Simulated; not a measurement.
# Ru3TmB2, PBE: a self-consistent calculation at fixed positions

Program: an electronic-structure code (development build), plane waves with its own PAW datasets. The cell matches entry 1510823 of the Crystallography Open Database, at 0.977 times its volume per atom.

## Input

Lengths are in Å, energies in eV and positions fractional. Keys for the starting density, mixing and convergence are left out.

```yaml
crystal:
  lattice:
    - [2.709448, 4.692896, 0.0]
    - [-2.709448, 4.692896, 0.0]
    - [0.0, 0.0, 2.988777]
  atoms:
    - { symbol: Ru, position: [0.5, 0.5, 0.5] }
    - { symbol: Ru, position: [0.5, 0.0, 0.5] }
    - { symbol: Ru, position: [0.0, 0.5, 0.5] }
    - { symbol: Tm, position: [0.0, 0.0, 0.0] }
    - { symbol: B, position: [0.3333, 0.3334, 0.0] }
    - { symbol: B, position: [0.6666, 0.6667, 0.0] }
kpoints:
  mp_grid: { grid: [4, 4, 6], shift: [0.0, 0.0, 0.5] }
magnetization:
  spin_polarized: false
scf:
  occupations: { method: fermi_dirac }
  lower_state_search: "off"
hamiltonian:
  pseudopotentials: { kind: paw }
  xc: pbe
basis:
  ecutwfc: 420
```

## Result

- Free energy: -30861.4997 eV per cell, -5143.5833 eV per atom (its zero depends on the PAW datasets)
- Energy extrapolated to zero smearing: -30861.2782 eV per cell
- Valence electrons: 77
- k-points at the start of the run: 21
- Spin: not polarised

Electrons near each atom are the smooth valence density's integral over a sphere (radii in Å: Ru 1.40, Tm 1.40, B 1.15). The spheres may overlap, only waves up to 11 Å⁻¹ are summed, and the values aren't ionic charges.

| Atom | Electrons |
|---|---|
| Ru 1 | 15.62 |
| Ru 2 | 15.62 |
| Ru 3 | 15.62 |
| Tm 4 | 21.03 |
| B 5 | 3.25 |
| B 6 | 3.25 |

Long-wave Fourier components of the smooth valence density, as its integral over the cell times exp(-iG·r), in electrons:

| h k l | d, Å | Re | Im |
|---|---|---|---|
| 0 1 0 | 4.693 | 4.18 | 0.00 |
| 1 0 0 | 4.693 | 4.18 | 0.00 |
| 1 1 0 | 4.693 | 4.18 | 0.00 |
| 0 0 1 | 2.989 | -10.3 | 0.00 |
| 1 -1 0 | 2.709 | 8.22 | 0.00 |
| 1 2 0 | 2.709 | 8.22 | 0.00 |
| 2 1 0 | 2.709 | 8.22 | 0.00 |
| 0 1 1 | 2.521 | 21.1 | 0.00 |
| 0 1 -1 | 2.521 | 21.1 | 0.00 |
| 1 0 1 | 2.521 | 21.1 | 0.00 |
| 1 0 -1 | 2.521 | 21.1 | 0.00 |
| 1 1 1 | 2.521 | 21.1 | 0.00 |
| 1 1 -1 | 2.521 | 21.1 | 0.00 |
| 0 2 0 | 2.346 | 34.3 | 0.00 |

This state isn't known to be the ground state.
